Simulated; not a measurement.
# AgH11PdZr2, r2SCAN: a self-consistent calculation at fixed positions

Program: an electronic-structure code (development build), plane waves with its own PAW datasets. The cell is a known structure type with other elements put in, then strained and with its atoms displaced. It was generated, and needn't be a real material.

## Input

Lengths are in Å, energies in eV and positions fractional. Keys for the starting density, mixing and convergence are left out.

```yaml
crystal:
  lattice:
    - [4.282525, 3.068972, -0.069892]
    - [4.362543, -3.176002, -0.051939]
    - [3.222542, -0.020716, -6.459846]
  atoms:
    - { symbol: Ag, position: [0.01053, 0.975544, 0.035078] }
    - { symbol: H, position: [0.204749, 0.822694, 0.711324] }
    - { symbol: H, position: [0.217883, 0.781459, 0.279606] }
    - { symbol: H, position: [0.775563, 0.190078, 0.312133] }
    - { symbol: H, position: [0.763962, 0.206837, 0.70926] }
    - { symbol: Pd, position: [0.999948, 0.022929, 0.506002] }
    - { symbol: H, position: [0.259439, 0.27676, 0.887828] }
    - { symbol: H, position: [0.676977, 0.706262, 0.125337] }
    - { symbol: H, position: [0.345561, 0.650894, 0.997505] }
    - { symbol: H, position: [0.664845, 0.365472, 0.97727] }
    - { symbol: Zr, position: [0.51867, 0.507396, 0.733596] }
    - { symbol: Zr, position: [0.475464, 0.497503, 0.232085] }
    - { symbol: H, position: [0.2555, 0.272087, 0.327367] }
    - { symbol: H, position: [0.756192, 0.744742, 0.66359] }
    - { symbol: H, position: [0.50377, 0.496584, 0.499363] }
kpoints:
  mp_grid: { grid: [4, 4, 3], shift: [0.0, 0.5, 0.0] }
magnetization:
  spin_polarized: false
scf:
  occupations: { method: fermi_dirac }
  lower_state_search: "off"
hamiltonian:
  pseudopotentials: { kind: paw }
  xc: r2scan
basis:
  ecutwfc: 500
```

## Result

- Free energy: -23150.1566 eV per cell, -1543.3438 eV per atom (its zero depends on the PAW datasets)
- Energy extrapolated to zero smearing: -23150.1099 eV per cell
- Valence electrons: 72
- k-points at the start of the run: 24
- Spin: not polarised

Electrons near each atom are the smooth valence density's integral over a sphere (radii in Å: Ag 1.40, H 0.66, Pd 1.40, Zr 1.40). The spheres may overlap, only waves up to 11 Å⁻¹ are summed, and the values aren't ionic charges.

| Atom | Electrons |
|---|---|
| Ag 1 | 17.83 |
| H 2 | 0.64 |
| H 3 | 0.71 |
| H 4 | 0.65 |
| H 5 | 0.72 |
| Pd 6 | 17.03 |
| H 7 | 0.68 |
| H 8 | 0.80 |
| H 9 | 0.72 |
| H 10 | 0.70 |
| Zr 11 | 10.13 |
| Zr 12 | 10.35 |
| H 13 | 0.73 |
| H 14 | 0.68 |
| H 15 | 0.79 |

Long-wave Fourier components of the smooth valence density, as its integral over the cell times exp(-iG·r), in electrons:

| h k l | d, Å | Re | Im |
|---|---|---|---|
| 0 0 1 | 6.414 | 1.16 | -3.04 |
| 0 1 0 | 4.905 | 12.0 | 0.56 |
| 1 0 0 | 4.786 | 12.1 | -1.39 |
| 0 1 1 | 4.586 | -0.25 | 1.94 |
| 1 0 1 | 4.516 | -3.11 | -4.25 |
| 1 1 1 | 4.269 | 3.08 | 0.32 |
| 1 1 0 | 3.840 | 45.2 | -0.83 |
| 0 1 -1 | 3.446 | -0.18 | 6.35 |
| 1 0 -1 | 3.392 | 2.64 | 0.95 |
| 1 1 2 | 3.324 | 12.0 | -10.3 |
| 0 0 2 | 3.207 | 10.9 | -8.99 |
| 0 1 2 | 3.129 | 36.8 | -4.25 |
| 1 -1 0 | 3.122 | 37.4 | -0.64 |
| 1 0 2 | 3.116 | 35.2 | -4.22 |

This state isn't known to be the ground state.
